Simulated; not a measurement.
# As2B3, a composed functional: a self-consistent calculation at fixed positions

Program: an electronic-structure code (development build), plane waves with its own PAW datasets. The cell is a crystal's, with a point defect. It was generated, and needn't be a real material.

## Input

Lengths are in Å, energies in eV and positions fractional. Keys for the starting density, mixing and convergence are left out.

```yaml
crystal:
  lattice:
    - [4.840315, 2.828472, -0.010711]
    - [-1.605048, 2.81394, -0.006201]
    - [-0.002402, -0.009016, 3.380854]
  atoms:
    - { symbol: As, position: [0.998318, 0.963561, 0.992956] }
    - { symbol: As, position: [0.493481, 0.486382, 0.972685] }
    - { symbol: B, position: [0.149261, 0.502126, 0.478114] }
    - { symbol: B, position: [0.338792, 0.939997, 0.490706] }
    - { symbol: B, position: [0.851553, 0.518177, 0.525713] }
kpoints:
  mp_grid: { grid: [3, 6, 5], shift: [0.0, 0.5, 0.5] }
magnetization:
  spin_polarized: false
scf:
  occupations: { method: gaussian, width: 0.0149 }
  lower_state_search: "off"
hamiltonian:
  pseudopotentials: { kind: paw }
  xc: { exchange: r2scan, correlation: pbe }
basis:
  ecutwfc: 500
```

## Result

- Free energy: -10191.3734 eV per cell, -2038.2747 eV per atom (its zero depends on the PAW datasets)
- Energy extrapolated to zero smearing: -10191.3733 eV per cell
- Valence electrons: 39
- k-points at the start of the run: 45
- Spin: not polarised

Electrons near each atom are the smooth valence density's integral over a sphere (radii in Å: As 1.40, B 1.15). The spheres may overlap, only waves up to 11 Å⁻¹ are summed, and the values aren't ionic charges.

| Atom | Electrons |
|---|---|
| As 1 | 14.09 |
| As 2 | 13.90 |
| B 3 | 3.06 |
| B 4 | 2.71 |
| B 5 | 2.71 |

Long-wave Fourier components of the smooth valence density, as its integral over the cell times exp(-iG·r), in electrons:

| h k l | d, Å | Re | Im |
|---|---|---|---|
| 1 0 0 | 5.606 | 1.56 | -2.37 |
| 0 0 1 | 3.381 | 16.5 | 2.26 |
| 0 1 0 | 3.239 | -1.80 | 2.23 |
| 1 0 -1 | 2.900 | -0.38 | 1.99 |
| 1 0 1 | 2.890 | -0.99 | -0.36 |
| 1 1 0 | 2.817 | 17.1 | 2.42 |
| 2 0 0 | 2.803 | 17.9 | 1.98 |
| 1 -1 0 | 2.792 | 16.5 | -3.26 |
| 0 1 -1 | 2.344 | 0.82 | 1.86 |
| 0 1 1 | 2.334 | 0.87 | -0.35 |
| 1 1 -1 | 2.170 | 16.1 | 1.61 |
| 2 0 -1 | 2.162 | 16.1 | -1.30 |
| 1 1 1 | 2.159 | 15.7 | 4.79 |
| 1 -1 1 | 2.154 | 16.5 | -0.02 |

This state isn't known to be the ground state.
